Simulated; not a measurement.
# As2Re2Rb2, r2SCANh: a self-consistent calculation at fixed positions

Program: an electronic-structure code (development build), plane waves with its own PAW datasets. The cell is a known structure type with other elements put in, then strained and with its atoms displaced. It was generated, and needn't be a real material.

## Input

Lengths are in Å, energies in eV and positions fractional. Keys for the starting density, mixing and convergence are left out.

```yaml
crystal:
  lattice:
    - [4.481535, 0.028294, 0.023796]
    - [0.028294, 4.33666, 0.062134]
    - [0.043611, 0.113875, 7.992918]
  atoms:
    - { symbol: As, position: [0.986535, 0.484645, 0.194915] }
    - { symbol: As, position: [0.481406, 0.992439, 0.825964] }
    - { symbol: Re, position: [0.988006, 0.031236, 0.997106] }
    - { symbol: Re, position: [0.492828, 0.528209, 0.986533] }
    - { symbol: Rb, position: [0.016531, 0.500856, 0.640162] }
    - { symbol: Rb, position: [0.519122, 0.988381, 0.376133] }
kpoints:
  mp_grid: { grid: [2, 3, 1], shift: [0, 0, 0] }
magnetization:
  spin_polarized: false
scf:
  occupations: { method: fermi_dirac }
hamiltonian:
  pseudopotentials: { kind: paw }
  xc: r2scanh
basis:
  ecutwfc: 500
```

## Result

The hybrid ran on the mesh above. Its free energy and density were then corrected to a 4×4×3 mesh, by adding the change that an r2SCAN run showed between the two meshes.

- Free energy: -38040.7986 eV per cell, -6340.1331 eV per atom (its zero depends on the PAW datasets)
- Valence electrons: 78
- k-points at the start of the run: 4
- Spin: not polarised

Electrons near each atom are the smooth valence density's integral over a sphere (radii in Å: As 1.40, Re 1.40, Rb 1.40). The spheres may overlap, only waves up to 11 Å⁻¹ are summed, and the values aren't ionic charges.

| Atom | Electrons |
|---|---|
| As 1 | 14.12 |
| As 2 | 14.42 |
| Re 3 | 13.41 |
| Re 4 | 13.46 |
| Rb 5 | 7.51 |
| Rb 6 | 7.49 |

Long-wave Fourier components of the smooth valence density, as its integral over the cell times exp(-iG·r), in electrons:

| h k l | d, Å | Re | Im |
|---|---|---|---|
| 0 0 1 | 7.990 | 28.2 | 1.20 |
| 1 0 0 | 4.481 | 0.03 | 0.05 |
| 0 1 0 | 4.335 | -0.01 | -0.34 |
| 0 0 2 | 3.995 | 3.65 | 4.34 |
| 1 0 1 | 3.926 | 2.11 | -14.1 |
| 1 0 -1 | 3.891 | -4.03 | 13.9 |
| 0 1 1 | 3.857 | -0.37 | 11.9 |
| 0 1 -1 | 3.766 | 2.36 | -13.1 |
| 1 1 0 | 3.135 | -12.2 | -5.12 |
| 1 -1 0 | 3.096 | -12.8 | 4.85 |
| 1 0 2 | 2.998 | -2.04 | -23.3 |
| 0 1 2 | 2.980 | 1.29 | 21.7 |
| 1 0 -2 | 2.967 | -3.23 | 23.8 |
| 1 1 1 | 2.947 | 13.5 | -2.82 |

This state isn't known to be the ground state.
